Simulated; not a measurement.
# NMn, r2SCAN with spin-orbit coupling: a self-consistent calculation at fixed positions

Program: an electronic-structure code (development build), plane waves with its own PAW datasets. The cell is a known structure type with other elements put in, at an estimated volume. It was generated, and needn't be a real material.

## Input

Lengths are in Å, energies in eV and positions fractional. Keys for the starting density, mixing and convergence are left out.

```yaml
crystal:
  lattice:
    - [0.0, 2.096433, 2.096433]
    - [2.096433, 0.0, 2.096433]
    - [2.096433, 2.096433, 0.0]
  atoms:
    - { symbol: "N", position: [0.5, 0.5, 0.5] }
    - { symbol: Mn, position: [0.0, 0.0, 0.0], spin: 4.5, spin_axis: [0.0, 0.70711, 0.70711] }
kpoints:
  mp_grid: { grid: [7, 7, 7], shift: [0.0, 0.0, 0.0] }
magnetization:
  noncollinear: true
  spin_orbit: true
scf:
  occupations: { method: fermi_dirac }
hamiltonian:
  pseudopotentials: { kind: paw_fr }
  xc: r2scan
basis:
  ecutwfc: 500
```

## Result

- Free energy: -4288.7338 eV per cell, -2144.3669 eV per atom (its zero depends on the PAW datasets)
- Energy extrapolated to zero smearing: -4288.7188 eV per cell
- Valence electrons: 20
- k-points at the start of the run: 64
- Spin: spinor wavefunctions
- Total spin moment of the cell: about (0.0, 2.6, 2.6) μB

Electrons near each atom are the smooth valence density's integral over a sphere (radii in Å: N 1.02, Mn 1.40). The spheres may overlap, only waves up to 11 Å⁻¹ are summed, and the values aren't ionic charges. The spin moments are the program's own, under a smooth weight round each atom that overlaps its neighbours', so an atom can show some of a neighbour's spin and they needn't add up to the total.

| Atom | Electrons | Spin moment (x, y, z), μB |
|---|---|---|
| N 1 | 5.00 | 0.00, 0.41, 0.41 |
| Mn 2 | 14.89 | 0.00, 2.41, 2.41 |

Long-wave Fourier components of the smooth valence density, as its integral over the cell times exp(-iG·r), in electrons:

| h k l | d, Å | Re | Im |
|---|---|---|---|
| 0 0 1 | 2.421 | 6.12 | 0.00 |
| 0 1 0 | 2.421 | 6.12 | 0.00 |
| 1 0 0 | 2.421 | 6.12 | 0.00 |
| 1 1 1 | 2.421 | 6.12 | 0.00 |
| 0 1 1 | 2.096 | 10.1 | 0.00 |
| 1 0 1 | 2.096 | 10.1 | 0.00 |
| 1 1 0 | 2.096 | 10.1 | 0.00 |
| 0 1 -1 | 1.482 | 6.12 | 0.00 |
| 1 0 -1 | 1.482 | 6.12 | 0.00 |
| 1 1 2 | 1.482 | 6.12 | 0.00 |
| 1 -1 0 | 1.482 | 6.12 | 0.00 |
| 1 2 1 | 1.482 | 6.12 | 0.00 |
| 2 1 1 | 1.482 | 6.12 | 0.00 |
| 0 1 2 | 1.264 | 3.31 | 0.00 |

This state isn't known to be the ground state.
